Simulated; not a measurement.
# Ag2P2Sr2, PBE: a self-consistent calculation at fixed positions

Program: an electronic-structure code (development build), plane waves with its own PAW datasets. The cell is a crystal's, with a point defect. It was generated, and needn't be a real material.

## Input

Lengths are in Å, energies in eV and positions fractional. Keys for the starting density, mixing and convergence are left out.

```yaml
crystal:
  lattice:
    - [4.422572, -0.075052, 0.070488]
    - [-2.276283, 3.873035, -0.01966]
    - [0.131575, 0.03359, 8.034675]
  atoms:
    - { symbol: Ag, position: [0.319158, 0.673575, 0.214542] }
    - { symbol: P, position: [0.714518, 0.392737, 0.756786] }
    - { symbol: Sr, position: [0.971853, 0.983756, 0.017949] }
    - { symbol: Sr, position: [0.993919, 0.985788, 0.49536] }
    - { symbol: Ag, position: [0.350097, 0.67971, 0.755577] }
    - { symbol: P, position: [0.642609, 0.27843, 0.257623] }
kpoints:
  mp_grid: { grid: [5, 5, 3], shift: [0.0, 0.5, 0.0] }
magnetization:
  spin_polarized: false
scf:
  occupations: { method: fermi_dirac }
  lower_state_search: "off"
hamiltonian:
  pseudopotentials: { kind: paw }
  xc: pbe
basis:
  ecutwfc: 420
```

## Result

- Free energy: -23784.5840 eV per cell, -3964.0973 eV per atom (its zero depends on the PAW datasets)
- Energy extrapolated to zero smearing: -23784.5740 eV per cell
- Valence electrons: 68
- k-points at the start of the run: 38
- Spin: not polarised

Electrons near each atom are the smooth valence density's integral over a sphere (radii in Å: Ag 1.40, P 1.39, Sr 1.40). The spheres may overlap, only waves up to 11 Å⁻¹ are summed, and the values aren't ionic charges.

| Atom | Electrons |
|---|---|
| Ag 1 | 18.26 |
| P 2 | 4.53 |
| Sr 3 | 8.12 |
| Sr 4 | 8.05 |
| Ag 5 | 18.20 |
| P 6 | 4.60 |

Long-wave Fourier components of the smooth valence density, as the integral over the cell of the density times exp(-iG·r), in electrons:

| h k l | d, Å | Re | Im |
|---|---|---|---|
| 0 0 1 | 8.031 | 4.51 | -0.77 |
| 0 0 2 | 4.016 | -22.0 | -5.91 |
| 1 -1 0 | 3.886 | -7.20 | 19.9 |
| 0 1 0 | 3.834 | -3.87 | 22.7 |
| 1 0 0 | 3.773 | -5.37 | -18.7 |
| 1 -1 1 | 3.532 | -3.17 | 4.98 |
| 0 1 1 | 3.472 | -3.10 | 1.38 |
| 1 -1 -1 | 3.466 | -1.04 | 2.17 |
| 1 0 1 | 3.458 | -3.03 | -4.65 |
| 0 1 -1 | 3.448 | -0.33 | 5.19 |
| 1 0 -1 | 3.374 | -0.21 | -0.20 |
| 1 -1 2 | 2.827 | 26.2 | -14.7 |
| 1 0 2 | 2.795 | 17.0 | 18.6 |
| 0 1 2 | 2.786 | 23.9 | -16.0 |

This state isn't known to be the ground state.
